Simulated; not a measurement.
# LiCs2F6Ga, r2SCAN with spin-orbit coupling: a self-consistent calculation at fixed positions

Program: an electronic-structure code (development build), plane waves with its own PAW datasets. The cell is strained, with displaced atoms. It was generated, and needn't be a real material.

## Input

Lengths are in Å, energies in eV and positions fractional. Keys for the starting density, mixing and convergence are left out.

```yaml
crystal:
  lattice:
    - [3.054474, 5.451788, 0.052238]
    - [-3.152466, 5.508364, 0.04515]
    - [0.005769, 0.045762, 5.141589]
  atoms:
    - { symbol: Li, position: [0.990561, 0.991173, 0.512279] }
    - { symbol: Cs, position: [0.372742, 0.321549, 0.290281] }
    - { symbol: Cs, position: [0.661786, 0.665498, 0.718959] }
    - { symbol: F, position: [0.173097, 0.113612, 0.755511] }
    - { symbol: F, position: [0.739197, 0.145562, 0.756997] }
    - { symbol: F, position: [0.136514, 0.69401, 0.797862] }
    - { symbol: F, position: [0.288248, 0.858218, 0.246366] }
    - { symbol: F, position: [0.84841, 0.877584, 0.271013] }
    - { symbol: F, position: [0.874367, 0.274441, 0.26237] }
    - { symbol: Ga, position: [0.010077, 0.980459, 0.9913] }
kpoints:
  mp_grid: { grid: [4, 4, 4], shift: [0.5, 0.0, 0.5] }
magnetization:
  noncollinear: true
  spin_orbit: true
scf:
  occupations: { method: fermi_dirac }
hamiltonian:
  pseudopotentials: { kind: paw_fr }
  xc: r2scan
basis:
  ecutwfc: 500
```

## Result

- Free energy: -20210.0354 eV per cell, -2021.0035 eV per atom (its zero depends on the PAW datasets)
- Energy extrapolated to zero smearing: -20210.0354 eV per cell
- Valence electrons: 76
- k-points at the start of the run: 32
- Spin: spinor wavefunctions, with every site's spin moment under 0.01 μB

Electrons near each atom are the smooth valence density's integral over a sphere (radii in Å: Li 1.40, Cs 1.40, F 0.96, Ga 1.40). The spheres may overlap, only waves up to 11 Å⁻¹ are summed, and the values aren't ionic charges.

| Atom | Electrons |
|---|---|
| Li 1 | 3.87 |
| Cs 2 | 6.70 |
| Cs 3 | 6.68 |
| F 4 | 6.72 |
| F 5 | 6.75 |
| F 6 | 6.75 |
| F 7 | 6.72 |
| F 8 | 6.74 |
| F 9 | 6.71 |
| Ga 10 | 12.61 |

Long-wave Fourier components of the smooth valence density, as the integral over the cell of the density times exp(-iG·r), in electrons:

| h k l | d, Å | Re | Im |
|---|---|---|---|
| 1 1 0 | 5.479 | 22.0 | 0.85 |
| 0 1 0 | 5.442 | 22.2 | 1.05 |
| 1 0 0 | 5.359 | 19.8 | -0.35 |
| 0 0 1 | 5.141 | 7.14 | 0.52 |
| 1 1 1 | 3.783 | 10.2 | 0.79 |
| 0 1 1 | 3.750 | 6.60 | 2.17 |
| 1 0 1 | 3.730 | 9.81 | -1.84 |
| 0 1 -1 | 3.725 | 8.98 | 3.25 |
| 1 1 -1 | 3.716 | 8.77 | 1.38 |
| 1 0 -1 | 3.690 | 8.67 | -4.32 |
| 1 2 0 | 3.173 | 8.98 | -1.11 |
| 2 1 0 | 3.123 | 8.52 | 2.39 |
| 1 -1 0 | 3.103 | 8.20 | -1.57 |
| 2 2 0 | 2.739 | -7.85 | 2.22 |

This state isn't known to be the ground state.
